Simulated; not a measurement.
# RhMn3N, PBE0: a self-consistent calculation at fixed positions

Program: an electronic-structure code (development build), plane waves with its own PAW datasets. The cell is a known structure type with other elements put in, at an estimated volume. It was generated, and needn't be a real material.

## Input

Lengths are in Å, energies in eV and positions fractional. Keys for the starting density, mixing and convergence are left out.

```yaml
crystal:
  lattice:
    - [3.963715, 0.0, 0.0]
    - [0.0, 3.963715, 0.0]
    - [0.0, 0.0, 3.963715]
  atoms:
    - { symbol: Rh, position: [0.0, 0.0, 0.0] }
    - { symbol: Mn, position: [0.0, 0.5, 0.5] }
    - { symbol: Mn, position: [0.5, 0.0, 0.5] }
    - { symbol: Mn, position: [0.5, 0.5, 0.0] }
    - { symbol: "N", position: [0.5, 0.5, 0.5] }
kpoints:
  mp_grid: { grid: [3, 3, 3], shift: [0, 0, 0] }
magnetization:
  spin_polarized: false
scf:
  occupations: { method: fermi_dirac }
hamiltonian:
  pseudopotentials: { kind: paw }
  xc: pbe0
basis:
  ecutwfc: 420
```

## Result

The hybrid ran on the mesh above. Its free energy and density were then corrected to a 5×5×5 mesh, by adding the change that a PBE run showed between the two meshes.

- Free energy: -18475.3720 eV per cell, -3695.0744 eV per atom (its zero depends on the PAW datasets)
- Valence electrons: 67
- k-points at the start of the run: 4
- Spin: not polarised

Electrons near each atom are the smooth valence density's integral over a sphere (radii in Å: Rh 1.40, Mn 1.40, N 1.02). The spheres may overlap, only waves up to 11 Å⁻¹ are summed, and the values aren't ionic charges.

| Atom | Electrons |
|---|---|
| Rh 1 | 16.18 |
| Mn 2 | 14.76 |
| Mn 3 | 14.76 |
| Mn 4 | 14.76 |
| N 5 | 5.06 |

Long-wave Fourier components of the smooth valence density, as its integral over the cell times exp(-iG·r), in electrons:

| h k l | d, Å | Re | Im |
|---|---|---|---|
| 0 0 1 | 3.964 | -2.86 | 0.00 |
| 0 1 0 | 3.964 | -2.86 | 0.00 |
| 1 0 0 | 3.964 | -2.86 | 0.00 |
| 0 1 1 | 2.803 | 3.22 | 0.00 |
| 0 1 -1 | 2.803 | 3.22 | 0.00 |
| 1 0 1 | 2.803 | 3.22 | 0.00 |
| 1 0 -1 | 2.803 | 3.22 | 0.00 |
| 1 1 0 | 2.803 | 3.22 | 0.00 |
| 1 -1 0 | 2.803 | 3.22 | 0.00 |
| 1 1 1 | 2.288 | 30.8 | 0.00 |
| 1 1 -1 | 2.288 | 30.8 | 0.00 |
| 1 -1 1 | 2.288 | 30.8 | 0.00 |
| 1 -1 -1 | 2.288 | 30.8 | 0.00 |
| 0 0 2 | 1.982 | 30.8 | 0.00 |

This state isn't known to be the ground state.
